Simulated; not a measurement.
# Sc2Al2O2C2, PBE: a self-consistent calculation at fixed positions

Program: an electronic-structure code (development build), plane waves with its own PAW datasets. The cell is strained, with displaced atoms. It was generated, and needn't be a real material.

## Input

Lengths are in Å, energies in eV and positions fractional. Keys for the starting density, mixing and convergence are left out.

```yaml
crystal:
  lattice:
    - [1.646572, 2.835819, -0.00449]
    - [-1.633105, 2.828043, -0.015332]
    - [0.028898, -1.923197, 10.160584]
  atoms:
    - { symbol: Sc, position: [0.983162, 0.999872, 0.99944] }
    - { symbol: Sc, position: [0.513154, 0.496686, 0.500656] }
    - { symbol: Al, position: [0.722085, 0.746183, 0.218772] }
    - { symbol: Al, position: [0.241098, 0.282824, 0.783932] }
    - { symbol: O, position: [0.195764, 0.199765, 0.601858] }
    - { symbol: O, position: [0.778357, 0.817119, 0.403269] }
    - { symbol: C, position: [0.601257, 0.625141, 0.860941] }
    - { symbol: C, position: [0.371925, 0.388423, 0.145836] }
kpoints:
  mp_grid: { grid: [6, 6, 2], shift: [0.5, 0.0, 0.5] }
magnetization:
  spin_polarized: false
scf:
  occupations: { method: fermi_dirac }
  lower_state_search: "off"
hamiltonian:
  pseudopotentials: { kind: paw }
  xc: pbe
basis:
  ecutwfc: 420
```

## Result

- Free energy: -6991.9190 eV per cell, -873.9899 eV per atom (its zero depends on the PAW datasets)
- Energy extrapolated to zero smearing: -6991.9166 eV per cell
- Valence electrons: 48
- k-points at the start of the run: 36
- Spin: not polarised

Electrons near each atom are the smooth valence density's integral over a sphere (radii in Å: Sc 1.40, Al 1.40, O 0.95, C 1.06). The spheres may overlap, only waves up to 11 Å⁻¹ are summed, and the values aren't ionic charges.

| Atom | Electrons |
|---|---|
| Sc 1 | 9.86 |
| Sc 2 | 9.94 |
| Al 3 | 3.02 |
| Al 4 | 3.03 |
| O 5 | 5.79 |
| O 6 | 5.79 |
| C 7 | 3.93 |
| C 8 | 3.92 |

Long-wave Fourier components of the smooth valence density, as its integral over the cell times exp(-iG·r), in electrons:

| h k l | d, Å | Re | Im |
|---|---|---|---|
| 0 0 1 | 10.154 | -3.50 | 0.11 |
| 0 0 2 | 5.077 | 16.3 | -0.02 |
| 0 0 3 | 3.385 | -3.21 | 0.39 |
| 1 0 0 | 2.832 | -1.36 | 1.01 |
| 1 1 -1 | 2.821 | -0.62 | 0.87 |
| 0 1 0 | 2.818 | -0.39 | -0.13 |
| 1 0 -1 | 2.795 | 4.69 | -0.58 |
| 0 1 -1 | 2.789 | 4.24 | 0.45 |
| 1 1 0 | 2.781 | 4.65 | 0.08 |
| 1 0 1 | 2.666 | 10.5 | 0.12 |
| 1 1 -2 | 2.660 | 9.99 | 0.07 |
| 0 1 1 | 2.647 | 9.58 | 0.20 |
| 0 1 -2 | 2.577 | 11.4 | -0.34 |
| 1 0 -2 | 2.575 | 11.2 | 2.28 |

This state isn't known to be the ground state.
